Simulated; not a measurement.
# Cu4S8, PBE with on-site exact exchange: a self-consistent calculation at fixed positions

Program: an electronic-structure code (development build), plane waves with its own PAW datasets. The cell is a known structure type with other elements put in, at an estimated volume. It was generated, and needn't be a real material.

## Input

Lengths are in Å, energies in eV and positions fractional. Keys for the starting density, mixing and convergence are left out.

```yaml
crystal:
  lattice:
    - [4.72200526, 5.82037899, 0.0]
    - [0.0, 5.82037899, 3.51876394]
    - [4.72200526, 0.0, 3.51876394]
  atoms:
    - { symbol: Cu, position: [0.0, 0.0, 0.0] }
    - { symbol: Cu, position: [0.5, 0.5, 0.5] }
    - { symbol: Cu, position: [0.25, 0.25, 0.25] }
    - { symbol: Cu, position: [0.75, 0.75, 0.75] }
    - { symbol: S, position: [0.2158, 0.3993, 0.6007] }
    - { symbol: S, position: [0.7158, 0.8993, 0.1007] }
    - { symbol: S, position: [0.2842, 0.1007, 0.8993] }
    - { symbol: S, position: [0.7842, 0.6007, 0.3993] }
    - { symbol: S, position: [0.3507, 0.5342, 0.9658] }
    - { symbol: S, position: [0.8507, 0.0342, 0.4658] }
    - { symbol: S, position: [0.1493, 0.9658, 0.5342] }
    - { symbol: S, position: [0.6493, 0.4658, 0.0342] }
kpoints:
  mp_grid: { grid: [4, 4, 4], shift: [0.0, 0.5, 0.5] }
magnetization:
  spin_polarized: true
scf:
  occupations: { method: fermi_dirac }
hamiltonian:
  pseudopotentials: { kind: paw }
  xc: pbe
  hubbard:
    projectors: all-electron-ortho-atomic
    sites: [{ species: Cu, l: d, exx: { coeff: 0.25 } }]
basis:
  ecutwfc: 420
```

## Result

- Free energy: -33669.9106 eV per cell, -2805.8259 eV per atom (its zero depends on the PAW datasets)
- Energy extrapolated to zero smearing: -33669.8215 eV per cell
- Valence electrons: 124
- k-points at the start of the run: 15
- Spin: collinear, with every site's spin moment under 0.01 μB

Electrons near each atom are the smooth valence density's integral over a sphere (radii in Å: Cu 1.40, S 1.32). The spheres may overlap, only waves up to 11 Å⁻¹ are summed, and the values aren't ionic charges.

| Atom | Electrons |
|---|---|
| Cu 1 | 18.74 |
| Cu 2 | 18.74 |
| Cu 3 | 18.74 |
| Cu 4 | 18.74 |
| S 5 | 5.34 |
| S 6 | 5.34 |
| S 7 | 5.34 |
| S 8 | 5.34 |
| S 9 | 5.34 |
| S 10 | 5.34 |
| S 11 | 5.34 |
| S 12 | 5.34 |

Long-wave Fourier components of the smooth valence density, as its integral over the cell times exp(-iG·r), in electrons:

| h k l | d, Å | Re | Im |
|---|---|---|---|
| 0 1 -1 | 3.667 | 54.7 | 0.00 |
| 2 1 1 | 3.667 | 54.7 | 0.00 |
| 1 0 -1 | 3.011 | 43.0 | 0.00 |
| 1 2 1 | 3.011 | 43.0 | 0.00 |
| 2 2 0 | 2.910 | 59.8 | 0.00 |
| 1 1 2 | 2.821 | 63.9 | 0.00 |
| 1 -1 0 | 2.821 | 63.9 | 0.00 |
| 0 0 2 | 2.539 | 8.55 | 0.00 |
| 0 2 0 | 2.539 | 8.55 | 0.00 |
| 2 0 0 | 2.539 | -8.55 | 0.00 |
| 2 2 2 | 2.539 | -8.55 | 0.00 |
| 1 2 -1 | 2.478 | -12.6 | 0.00 |
| 3 2 1 | 2.478 | 12.6 | 0.00 |
| 2 0 2 | 2.361 | 42.7 | 0.00 |

This state isn't known to be the ground state.
